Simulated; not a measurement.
# CeHg2O4Tm, PBE: a self-consistent calculation at fixed positions

Program: an electronic-structure code (development build), plane waves with its own PAW datasets. The cell is a known structure type with other elements put in, then strained and with its atoms displaced. It was generated, and needn't be a real material.

## Input

Lengths are in Å, energies in eV and positions fractional. Keys for the starting density, mixing and convergence are left out.

```yaml
crystal:
  lattice:
    - [3.860603, 0.072593, -0.013905]
    - [0.072593, 3.68497, 0.02579]
    - [-0.032168, 0.059664, 8.873709]
  atoms:
    - { symbol: Ce, position: [7.3e-05, 0.997713, 0.50152] }
    - { symbol: Hg, position: [0.496487, 0.492966, 0.716379] }
    - { symbol: Hg, position: [0.490994, 0.498313, 0.2823] }
    - { symbol: O, position: [0.500262, 0.009385, 0.849374] }
    - { symbol: O, position: [0.006366, 0.491065, 0.847919] }
    - { symbol: O, position: [0.500685, 0.000211, 0.149643] }
    - { symbol: O, position: [0.001197, 0.505116, 0.152621] }
    - { symbol: Tm, position: [0.003571, 0.995021, 0.996735] }
kpoints:
  mp_grid: { grid: [5, 5, 2], shift: [0.5, 0.0, 0.5] }
magnetization:
  spin_polarized: false
scf:
  occupations: { method: fermi_dirac }
  lower_state_search: "off"
hamiltonian:
  pseudopotentials: { kind: paw }
  xc: pbe
basis:
  ecutwfc: 420
```

## Result

- Free energy: -49381.6048 eV per cell, -6172.7006 eV per atom (its zero depends on the PAW datasets)
- Energy extrapolated to zero smearing: -49381.2782 eV per cell
- Valence electrons: 99
- k-points at the start of the run: 25
- Spin: not polarised

Electrons near each atom are the smooth valence density's integral over a sphere (radii in Å: Ce 1.40, Hg 1.40, O 0.95, Tm 1.40). The spheres may overlap, only waves up to 11 Å⁻¹ are summed, and the values aren't ionic charges.

| Atom | Electrons |
|---|---|
| Ce 1 | 9.24 |
| Hg 2 | 18.79 |
| Hg 3 | 18.78 |
| O 4 | 5.61 |
| O 5 | 5.61 |
| O 6 | 5.59 |
| O 7 | 5.59 |
| Tm 8 | 20.99 |

Long-wave Fourier components of the smooth valence density, as its integral over the cell times exp(-iG·r), in electrons:

| h k l | d, Å | Re | Im |
|---|---|---|---|
| 0 0 1 | 8.873 | 17.1 | 0.52 |
| 0 0 2 | 4.436 | -9.66 | 0.38 |
| 1 0 0 | 3.858 | -5.49 | -1.77 |
| 0 1 0 | 3.683 | -5.44 | -0.57 |
| 1 0 -1 | 3.548 | 17.6 | -0.65 |
| 1 0 1 | 3.529 | 16.9 | 0.11 |
| 0 1 1 | 3.418 | 18.3 | 0.82 |
| 0 1 -1 | 3.385 | 16.3 | -0.08 |
| 0 0 3 | 2.958 | 8.58 | 1.24 |
| 1 0 -2 | 2.922 | 41.4 | -0.19 |
| 1 0 2 | 2.900 | 41.8 | 1.34 |
| 0 1 2 | 2.853 | 41.8 | 1.93 |
| 0 1 -2 | 2.814 | 40.5 | 0.54 |
| 1 1 0 | 2.717 | 24.7 | 2.07 |

This state isn't known to be the ground state.
